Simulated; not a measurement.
# Sb2Tl2Sc8, a composed functional: a self-consistent calculation at fixed positions

Program: an electronic-structure code (development build), plane waves with its own PAW datasets. The cell is disordered. It was generated, and needn't be a real material.

## Input

Lengths are in Å, energies in eV and positions fractional. Keys for the starting density, mixing and convergence are left out.

```yaml
crystal:
  lattice:
    - [5.999841, -0.636089, 0.371864]
    - [0.519613, 6.103354, 1.247831]
    - [-0.87582, -0.921355, 7.127971]
  atoms:
    - { symbol: Sb, position: [0.699997, 0.618087, 0.337692] }
    - { symbol: Sb, position: [0.423422, 0.60826, 0.054803] }
    - { symbol: Tl, position: [0.43026, 0.313727, 0.571236] }
    - { symbol: Tl, position: [0.201907, 0.832805, 0.344311] }
    - { symbol: Sc, position: [0.970016, 0.377236, 0.594285] }
    - { symbol: Sc, position: [0.881076, 0.877255, 0.049993] }
    - { symbol: Sc, position: [0.234495, 0.166576, 0.906208] }
    - { symbol: Sc, position: [0.699999, 0.304721, 0.919988] }
    - { symbol: Sc, position: [0.719741, 0.055721, 0.387571] }
    - { symbol: Sc, position: [0.195065, 0.757059, 0.731438] }
    - { symbol: Sc, position: [0.05175, 0.407497, 0.197898] }
    - { symbol: Sc, position: [0.681608, 0.728378, 0.701435] }
kpoints:
  mp_grid: { grid: [3, 3, 3], shift: [0.5, 0.0, 0.0] }
magnetization:
  spin_polarized: false
scf:
  occupations: { method: fermi_dirac }
  lower_state_search: "off"
hamiltonian:
  pseudopotentials: { kind: paw }
  xc: { exchange: pbe, correlation: lda }
basis:
  ecutwfc: 420
```

## Result

- Free energy: -53423.2582 eV per cell, -4451.9382 eV per atom (its zero depends on the PAW datasets)
- Energy extrapolated to zero smearing: -53422.9798 eV per cell
- Valence electrons: 144
- k-points at the start of the run: 14
- Spin: not polarised

Electrons near each atom are the smooth valence density's integral over a sphere (radii in Å: Sb 1.40, Tl 1.40, Sc 1.40). The spheres may overlap, only waves up to 11 Å⁻¹ are summed, and the values aren't ionic charges.

| Atom | Electrons |
|---|---|
| Sb 1 | 13.56 |
| Sb 2 | 13.47 |
| Tl 3 | 11.59 |
| Tl 4 | 11.49 |
| Sc 5 | 9.80 |
| Sc 6 | 9.73 |
| Sc 7 | 9.66 |
| Sc 8 | 9.70 |
| Sc 9 | 9.64 |
| Sc 10 | 9.69 |
| Sc 11 | 9.73 |
| Sc 12 | 9.73 |

Long-wave Fourier components of the smooth valence density, as its integral over the cell times exp(-iG·r), in electrons:

| h k l | d, Å | Re | Im |
|---|---|---|---|
| 0 0 1 | 7.219 | -1.62 | -4.47 |
| 0 1 0 | 6.239 | -16.9 | 9.64 |
| 1 0 0 | 6.038 | -1.46 | 4.88 |
| 0 1 1 | 4.872 | 11.3 | 2.08 |
| 1 0 -1 | 4.739 | -6.41 | -1.54 |
| 0 1 -1 | 4.582 | -9.96 | -0.42 |
| 1 0 1 | 4.531 | 7.20 | -10.9 |
| 1 -1 0 | 4.350 | 8.33 | 0.28 |
| 1 1 0 | 4.328 | 6.77 | -4.72 |
| 1 -1 -1 | 3.858 | 1.27 | 6.77 |
| 1 1 1 | 3.729 | 9.83 | -2.38 |
| 1 1 -1 | 3.695 | 12.0 | 1.43 |
| 0 0 2 | 3.609 | 2.93 | 2.58 |
| 1 -1 1 | 3.607 | 17.5 | 7.08 |

This state isn't known to be the ground state.
